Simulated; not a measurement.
# Au4Zn8Cu4, r2SCAN: a self-consistent calculation at fixed positions

Program: an electronic-structure code (development build), plane waves with its own PAW datasets. The cell is a slab in vacuum. It was generated, and needn't be a real material.

## Input

Lengths are in Å, energies in eV and positions fractional. Keys for the starting density, mixing and convergence are left out.

```yaml
crystal:
  lattice:
    - [6.189721, 0.0, 0.0]
    - [-0.06391, -4.067415, 0.0]
    - [0.0, 0.0, 23.88230729]
  atoms:
    - { symbol: Au, position: [0.213402, 0.167886, 0.35591201] }
    - { symbol: Au, position: [0.760135, 0.694499, 0.44069611] }
    - { symbol: Au, position: [0.239437, 0.090474, 0.5522733] }
    - { symbol: Au, position: [0.708151, 0.684357, 0.63916003] }
    - { symbol: Zn, position: [0.470286, 0.684647, 0.36426015] }
    - { symbol: Zn, position: [0.997883, 0.243647, 0.4577705] }
    - { symbol: Zn, position: [0.479262, 0.612308, 0.54397896] }
    - { symbol: Zn, position: [0.967559, 0.113705, 0.64275173] }
    - { symbol: Zn, position: [0.970939, 0.758884, 0.36738719] }
    - { symbol: Zn, position: [0.482046, 0.189272, 0.4691303] }
    - { symbol: Zn, position: [0.983846, 0.636141, 0.55157867] }
    - { symbol: Zn, position: [0.458499, 0.103219, 0.64408799] }
    - { symbol: Cu, position: [0.723428, 0.274668, 0.36582562] }
    - { symbol: Cu, position: [0.246147, 0.664743, 0.45354732] }
    - { symbol: Cu, position: [0.708557, 0.189044, 0.5613231] }
    - { symbol: Cu, position: [0.297732, 0.689122, 0.63555275] }
kpoints:
  mp_grid: { grid: [3, 5, 1], shift: [0.5, 0.0, 0.0] }
magnetization:
  spin_polarized: false
scf:
  occupations: { method: fermi_dirac }
  lower_state_search: "off"
hamiltonian:
  pseudopotentials: { kind: paw }
  xc: r2scan
efield:
  axis: 3
  dipole_correction: true
basis:
  ecutwfc: 500
```

## Result

- Free energy: -105779.3166 eV per cell, -6611.2073 eV per atom (its zero depends on the PAW datasets)
- Energy extrapolated to zero smearing: -105779.2545 eV per cell
- Valence electrons: 248
- k-points at the start of the run: 8
- Spin: not polarised

Electrons near each atom are the smooth valence density's integral over a sphere (radii in Å: Au 1.40, Zn 1.40, Cu 1.40). The spheres may overlap, only waves up to 11 Å⁻¹ are summed, and the values aren't ionic charges.

| Atom | Electrons |
|---|---|
| Au 1 | 18.00 |
| Au 2 | 18.24 |
| Au 3 | 18.20 |
| Au 4 | 18.10 |
| Zn 5 | 11.43 |
| Zn 6 | 11.49 |
| Zn 7 | 11.68 |
| Zn 8 | 11.32 |
| Zn 9 | 11.95 |
| Zn 10 | 11.46 |
| Zn 11 | 11.40 |
| Zn 12 | 12.04 |
| Cu 13 | 18.55 |
| Cu 14 | 18.65 |
| Cu 15 | 18.71 |
| Cu 16 | 18.99 |

Long-wave Fourier components of the smooth valence density, as its integral over the cell times exp(-iG·r), in electrons:

| h k l | d, Å | Re | Im |
|---|---|---|---|
| 0 0 1 | 23.882 | -196 | 3.14 |
| 0 0 2 | 11.941 | 76.7 | -4.04 |
| 0 0 3 | 7.961 | 32.5 | 2.56 |
| 1 0 0 | 6.189 | -10.4 | -2.24 |
| 1 0 1 | 5.991 | 8.16 | -7.73 |
| 1 0 -1 | 5.991 | 6.82 | 12.3 |
| 0 0 4 | 5.971 | -71.0 | -0.54 |
| 1 0 2 | 5.495 | -3.41 | 10.7 |
| 1 0 -2 | 5.495 | 1.48 | -17.0 |
| 1 0 3 | 4.886 | -0.50 | -3.98 |
| 1 0 -3 | 4.886 | -7.83 | 16.0 |
| 0 0 5 | 4.777 | 37.5 | -0.21 |
| 1 0 4 | 4.297 | 2.87 | -7.82 |
| 1 0 -4 | 4.297 | 5.13 | -13.0 |

This state isn't known to be the ground state.
